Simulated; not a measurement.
# F6KLuCs2, PBE: a self-consistent calculation at fixed positions

Program: an electronic-structure code (development build), plane waves with its own PAW datasets. The cell is a known structure type with other elements put in, at an estimated volume. It was generated, and needn't be a real material.

## Input

Lengths are in Å, energies in eV and positions fractional. Keys for the starting density, mixing and convergence are left out.

```yaml
crystal:
  lattice:
    - [0.0, 4.771536, 4.771536]
    - [4.771536, 0.0, 4.771536]
    - [4.771536, 4.771536, 0.0]
  atoms:
    - { symbol: F, position: [0.775, 0.225, 0.225] }
    - { symbol: F, position: [0.225, 0.775, 0.225] }
    - { symbol: F, position: [0.225, 0.775, 0.775] }
    - { symbol: F, position: [0.775, 0.225, 0.775] }
    - { symbol: F, position: [0.225, 0.225, 0.775] }
    - { symbol: F, position: [0.775, 0.775, 0.225] }
    - { symbol: K, position: [0.5, 0.5, 0.5] }
    - { symbol: Lu, position: [0.0, 0.0, 0.0] }
    - { symbol: Cs, position: [0.25, 0.25, 0.25] }
    - { symbol: Cs, position: [0.75, 0.75, 0.75] }
kpoints:
  mp_grid: { grid: [3, 3, 3], shift: [0.0, 0.0, 0.0] }
magnetization:
  spin_polarized: false
scf:
  occupations: { method: gaussian, width: 0.0236 }
  lower_state_search: "off"
hamiltonian:
  pseudopotentials: { kind: paw }
  xc: pbe
basis:
  ecutwfc: 420
```

## Result

- Free energy: -32478.4469 eV per cell, -3247.8447 eV per atom (its zero depends on the PAW datasets)
- Energy extrapolated to zero smearing: -32478.4469 eV per cell
- Valence electrons: 94
- k-points at the start of the run: 4
- Spin: not polarised

Electrons near each atom are the smooth valence density's integral over a sphere (radii in Å: F 0.96, K 1.40, Lu 1.40, Cs 1.40). The spheres may overlap, only waves up to 11 Å⁻¹ are summed, and the values aren't ionic charges.

| Atom | Electrons |
|---|---|
| F 1 | 6.71 |
| F 2 | 6.71 |
| F 3 | 6.71 |
| F 4 | 6.71 |
| F 5 | 6.71 |
| F 6 | 6.71 |
| K 7 | 7.88 |
| Lu 8 | 23.15 |
| Cs 9 | 6.67 |
| Cs 10 | 6.67 |

Long-wave Fourier components of the smooth valence density, as its integral over the cell times exp(-iG·r), in electrons:

| h k l | d, Å | Re | Im |
|---|---|---|---|
| 0 0 1 | 5.510 | 20.6 | 0.00 |
| 0 1 0 | 5.510 | 20.6 | 0.00 |
| 1 0 0 | 5.510 | 20.6 | 0.00 |
| 1 1 1 | 5.510 | 20.6 | 0.00 |
| 0 1 1 | 4.771 | 30.2 | 0.00 |
| 1 0 1 | 4.771 | 30.2 | 0.00 |
| 1 1 0 | 4.771 | 30.2 | 0.00 |
| 0 1 -1 | 3.374 | 20.7 | 0.00 |
| 1 0 -1 | 3.374 | 20.7 | 0.00 |
| 1 1 2 | 3.374 | 20.7 | 0.00 |
| 1 2 1 | 3.374 | 20.7 | 0.00 |
| 1 -1 0 | 3.374 | 20.7 | 0.00 |
| 2 1 1 | 3.374 | 20.7 | 0.00 |
| 0 1 2 | 2.877 | 10.4 | 0.00 |

This state isn't known to be the ground state.
